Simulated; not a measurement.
# OsTiNiNaH3, PBE: a self-consistent calculation at fixed positions

Program: an electronic-structure code (development build), plane waves with its own PAW datasets. The cell is a stack of two films. It was generated, and needn't be a real material.

## Input

Lengths are in Å, energies in eV and positions fractional. Keys for the starting density, mixing and convergence are left out.

```yaml
crystal:
  lattice:
    - [3.176899, -0.009494, -0.016493]
    - [-0.013426, 4.556967, 0.068852]
    - [-0.026534, 0.078323, 5.068479]
  atoms:
    - { symbol: Os, position: [0.281163, 0.154083, 0.185041] }
    - { symbol: Ti, position: [0.812466, 0.6676, 0.177931] }
    - { symbol: Ni, position: [0.385637, 0.934357, 0.789496] }
    - { symbol: Na, position: [0.895733, 0.412753, 0.753976] }
    - { symbol: H, position: [0.404686, 0.151068, 0.512906] }
    - { symbol: H, position: [0.875468, 0.938418, 0.785365] }
    - { symbol: H, position: [0.363658, 0.667161, 0.491803] }
kpoints:
  mp_grid: { grid: [6, 4, 4], shift: [0.5, 0.0, 0.5] }
magnetization:
  spin_polarized: false
scf:
  occupations: { method: fermi_dirac }
  lower_state_search: "off"
hamiltonian:
  pseudopotentials: { kind: paw }
  xc: pbe
basis:
  ecutwfc: 420
```

## Result

- Free energy: -21255.6958 eV per cell, -3036.5280 eV per atom (its zero depends on the PAW datasets)
- Energy extrapolated to zero smearing: -21255.6287 eV per cell
- Valence electrons: 58
- k-points at the start of the run: 48
- Spin: not polarised

Electrons near each atom are the smooth valence density's integral over a sphere (radii in Å: Os 1.40, Ti 1.40, Ni 1.38, Na 1.40, H 0.66). The spheres may overlap, only waves up to 11 Å⁻¹ are summed, and the values aren't ionic charges.

| Atom | Electrons |
|---|---|
| Os 1 | 14.89 |
| Ti 2 | 10.85 |
| Ni 3 | 18.19 |
| Na 4 | 8.65 |
| H 5 | 0.73 |
| H 6 | 0.72 |
| H 7 | 0.60 |

Long-wave Fourier components of the smooth valence density, as its integral over the cell times exp(-iG·r), in electrons:

| h k l | d, Å | Re | Im |
|---|---|---|---|
| 0 0 1 | 5.066 | 12.1 | 3.67 |
| 0 1 0 | 4.555 | 11.1 | 0.58 |
| 0 1 1 | 3.440 | 0.07 | 6.82 |
| 0 1 -1 | 3.337 | 7.26 | -4.63 |
| 1 0 0 | 3.177 | -4.67 | -7.94 |
| 1 0 -1 | 2.704 | -2.99 | 3.25 |
| 1 0 1 | 2.679 | 1.41 | -6.35 |
| 1 -1 0 | 2.613 | -8.60 | -14.8 |
| 1 1 0 | 2.599 | -20.6 | -20.3 |
| 0 0 2 | 2.533 | -25.3 | -3.96 |
| 1 -1 -1 | 2.347 | 5.26 | 19.0 |
| 1 1 1 | 2.321 | 6.05 | -0.29 |
| 1 1 -1 | 2.304 | -18.3 | -7.74 |
| 1 -1 1 | 2.298 | -3.67 | -27.9 |

This state isn't known to be the ground state.
